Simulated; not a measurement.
# CdSnNa2S4, r2SCAN: a self-consistent calculation at fixed positions

Program: an electronic-structure code (development build), plane waves with its own PAW datasets. The cell is strained, with displaced atoms. It was generated, and needn't be a real material.

## Input

Lengths are in Å, energies in eV and positions fractional. Keys for the starting density, mixing and convergence are left out.

```yaml
crystal:
  lattice:
    - [4.653146, 4.807918, -0.014305]
    - [4.667192, -4.821757, 0.008541]
    - [4.670202, 0.004409, -4.762749]
  atoms:
    - { symbol: Cd, position: [0.0043, 0.998716, 0.497797] }
    - { symbol: Sn, position: [0.250985, 0.739399, 0.005016] }
    - { symbol: Na, position: [0.796586, 0.202227, 0.014092] }
    - { symbol: Na, position: [0.537545, 0.465417, 0.500475] }
    - { symbol: S, position: [0.632676, 0.854338, 0.967851] }
    - { symbol: S, position: [0.158147, 0.393136, 0.0205] }
    - { symbol: S, position: [0.331416, 0.077273, 0.563639] }
    - { symbol: S, position: [0.920393, 0.666572, 0.442305] }
kpoints:
  mp_grid: { grid: [4, 4, 4], shift: [0.0, 0.0, 0.5] }
magnetization:
  spin_polarized: false
scf:
  occupations: { method: methfessel_paxton, width: 0.0384 }
  lower_state_search: "off"
hamiltonian:
  pseudopotentials: { kind: paw }
  xc: r2scan
basis:
  ecutwfc: 500
```

## Result

- Free energy: -20914.6768 eV per cell, -2614.3346 eV per atom (its zero depends on the PAW datasets)
- Energy extrapolated to zero smearing: -20914.6768 eV per cell
- Valence electrons: 76
- k-points at the start of the run: 32
- Spin: not polarised

Electrons near each atom are the smooth valence density's integral over a sphere (radii in Å: Cd 1.40, Sn 1.40, Na 1.40, S 1.32). The spheres may overlap, only waves up to 11 Å⁻¹ are summed, and the values aren't ionic charges.

| Atom | Electrons |
|---|---|
| Cd 1 | 18.75 |
| Sn 2 | 12.32 |
| Na 3 | 8.20 |
| Na 4 | 8.30 |
| S 5 | 5.33 |
| S 6 | 5.41 |
| S 7 | 5.35 |
| S 8 | 5.36 |

Long-wave Fourier components of the smooth valence density, as the integral over the cell of the density times exp(-iG·r), in electrons:

| h k l | d, Å | Re | Im |
|---|---|---|---|
| 0 1 0 | 5.486 | 12.2 | 4.99 |
| 1 0 1 | 5.486 | -8.28 | -7.85 |
| 0 1 1 | 5.479 | -9.67 | 7.47 |
| 1 0 0 | 5.458 | 13.1 | -4.76 |
| 1 -1 0 | 4.815 | 7.47 | 1.03 |
| 0 0 1 | 4.760 | -5.54 | -0.74 |
| 1 1 1 | 4.660 | -5.58 | 0.59 |
| 1 -1 1 | 3.393 | -34.0 | 21.0 |
| 1 -1 -1 | 3.377 | -34.4 | 19.6 |
| 0 2 1 | 3.353 | -35.8 | 4.45 |
| 2 0 1 | 3.344 | -36.1 | -3.63 |
| 1 1 2 | 3.334 | 25.2 | -0.83 |
| 1 1 0 | 3.325 | 25.4 | 0.86 |
| 1 -2 0 | 2.897 | 3.31 | 5.51 |

This state isn't known to be the ground state.
